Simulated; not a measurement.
# As2Ta6, a composed functional: a self-consistent calculation at fixed positions

Program: an electronic-structure code (development build), plane waves with its own PAW datasets. The cell is a known structure type with other elements put in, at an estimated volume. It was generated, and needn't be a real material.

## Input

Lengths are in Å, energies in eV and positions fractional. Keys for the starting density, mixing and convergence are left out.

```yaml
crystal:
  lattice:
    - [4.638838, 0.0, 0.0]
    - [-2.319419, 4.017354, 0.0]
    - [0.0, 0.0, 8.104166]
  atoms:
    - { symbol: As, position: [0.3333, 0.6667, 0.25] }
    - { symbol: As, position: [0.6666, 0.3333, 0.75] }
    - { symbol: Ta, position: [0.0, 0.0, 0.25] }
    - { symbol: Ta, position: [0.0, 0.0, 0.75] }
    - { symbol: Ta, position: [0.3333, 0.6667, 0.5833] }
    - { symbol: Ta, position: [0.6666, 0.3333, 0.0833] }
    - { symbol: Ta, position: [0.3333, 0.6667, 0.9167] }
    - { symbol: Ta, position: [0.6667, 0.3334, 0.4167] }
kpoints:
  mp_grid: { grid: [3, 3, 1], shift: [0, 0, 0] }
magnetization:
  spin_polarized: false
scf:
  occupations: { method: methfessel_paxton, width: 0.0374 }
hamiltonian:
  pseudopotentials: { kind: paw }
  xc:
    exchange: pbe
    correlation: pbe
    exx: { coeff: 0.476, omega: 0.119 }
basis:
  ecutwfc: 420
```

## Result

The hybrid ran on the mesh above. Its free energy and density were then corrected to a 5×5×3 mesh, by adding the change that a PBE run showed between the two meshes.

- Free energy: -69315.3454 eV per cell, -8664.4182 eV per atom (its zero depends on the PAW datasets)
- Valence electrons: 108
- k-points at the start of the run: 5
- Spin: not polarised

Electrons near each atom are the smooth valence density's integral over a sphere (radii in Å: As 1.40, Ta 1.40). The spheres may overlap, only waves up to 11 Å⁻¹ are summed, and the values aren't ionic charges.

| Atom | Electrons |
|---|---|
| As 1 | 14.44 |
| As 2 | 14.45 |
| Ta 3 | 11.08 |
| Ta 4 | 11.08 |
| Ta 5 | 11.19 |
| Ta 6 | 11.20 |
| Ta 7 | 11.19 |
| Ta 8 | 11.20 |

Long-wave Fourier components of the smooth valence density, as its integral over the cell times exp(-iG·r), in electrons:

| h k l | d, Å | Re | Im |
|---|---|---|---|
| 0 0 2 | 4.052 | -23.6 | 0.00 |
| 0 1 0 | 4.017 | -11.8 | -0.02 |
| 1 0 0 | 4.017 | -11.8 | 0.02 |
| 1 -1 0 | 4.017 | -11.8 | -0.03 |
| 0 1 1 | 3.599 | 5.55 | 0.01 |
| 0 1 -1 | 3.599 | -5.55 | -0.01 |
| 1 0 1 | 3.599 | -5.55 | 0.00 |
| 1 0 -1 | 3.599 | 5.54 | -0.01 |
| 1 -1 1 | 3.599 | 5.55 | 0.01 |
| 1 -1 -1 | 3.599 | -5.55 | -0.01 |
| 0 1 2 | 2.853 | -8.44 | 0.00 |
| 0 1 -2 | 2.853 | -8.43 | 0.01 |
| 1 0 2 | 2.853 | -8.43 | 0.00 |
| 1 0 -2 | 2.853 | -8.42 | 0.00 |

This state isn't known to be the ground state.
